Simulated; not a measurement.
# C8Ca4, PBEsol: a self-consistent calculation at fixed positions

Program: an electronic-structure code (development build), plane waves with its own PAW datasets. The cell is strained, with displaced atoms. It was generated, and needn't be a real material.

## Input

Lengths are in Å, energies in eV and positions fractional. Keys for the starting density, mixing and convergence are left out.

```yaml
crystal:
  lattice:
    - [4.23737025, 5.83917257, 0.05430308]
    - [4.57333708, -6.09346944, -0.02010766]
    - [0.15682872, 0.20535144, -3.98710251]
  atoms:
    - { symbol: C, position: [0.31178449, 0.0556555, 0.8182231] }
    - { symbol: C, position: [0.69259876, 0.93379552, 0.19444576] }
    - { symbol: Ca, position: [0.51526863, 0.23025259, 0.27389665] }
    - { symbol: Ca, position: [0.48805311, 0.77547124, 0.73326974] }
    - { symbol: Ca, position: [0.98616754, 0.77123892, 0.22243649] }
    - { symbol: Ca, position: [0.01094986, 0.2373357, 0.78550385] }
    - { symbol: C, position: [0.18589417, 0.94620046, 0.68628419] }
    - { symbol: C, position: [0.80809262, 0.06013958, 0.33150019] }
    - { symbol: C, position: [0.74183109, 0.43415093, 0.68339615] }
    - { symbol: C, position: [0.2557842, 0.56696109, 0.30286196] }
    - { symbol: C, position: [0.76002952, 0.57823526, 0.80876811] }
    - { symbol: C, position: [0.2434768, 0.41603271, 0.18845281] }
kpoints:
  mp_grid: { grid: [3, 3, 5], shift: [0.0, 0.5, 0.5] }
magnetization:
  spin_polarized: false
scf:
  occupations: { method: fermi_dirac }
  lower_state_search: "off"
hamiltonian:
  pseudopotentials: { kind: paw }
  xc: pbesol
basis:
  ecutwfc: 420
```

## Result

- Free energy: -9145.6009 eV per cell, -762.1334 eV per atom (its zero depends on the PAW datasets)
- Energy extrapolated to zero smearing: -9145.6009 eV per cell
- Valence electrons: 72
- k-points at the start of the run: 23
- Spin: not polarised

Electrons near each atom are the smooth valence density's integral over a sphere (radii in Å: C 1.06, Ca 1.40). The spheres may overlap, only waves up to 11 Å⁻¹ are summed, and the values aren't ionic charges.

| Atom | Electrons |
|---|---|
| C 1 | 4.42 |
| C 2 | 4.32 |
| Ca 3 | 8.39 |
| Ca 4 | 8.38 |
| Ca 5 | 8.39 |
| Ca 6 | 8.39 |
| C 7 | 4.41 |
| C 8 | 4.31 |
| C 9 | 4.39 |
| C 10 | 4.27 |
| C 11 | 4.39 |
| C 12 | 4.30 |

Long-wave Fourier components of the smooth valence density, as its integral over the cell times exp(-iG·r), in electrons:

| h k l | d, Å | Re | Im |
|---|---|---|---|
| 0 1 0 | 7.280 | 4.82 | -0.09 |
| 1 0 0 | 6.884 | 0.14 | 0.42 |
| 1 -1 0 | 5.953 | 0.12 | -0.07 |
| 1 1 0 | 4.397 | -1.05 | -0.11 |
| 0 0 1 | 3.989 | 0.58 | -0.03 |
| 1 -2 0 | 3.699 | -0.65 | -0.50 |
| 0 2 0 | 3.640 | -10.2 | 1.32 |
| 2 -1 0 | 3.540 | 7.35 | 0.05 |
| 1 0 1 | 3.537 | 3.40 | -0.74 |
| 0 1 1 | 3.501 | -0.56 | 0.21 |
| 0 1 -1 | 3.495 | 0.11 | 0.09 |
| 2 0 0 | 3.442 | 5.76 | -0.04 |
| 1 -1 1 | 3.387 | -2.10 | -0.29 |
| 1 0 -1 | 3.372 | 1.33 | -0.79 |

This state isn't known to be the ground state.
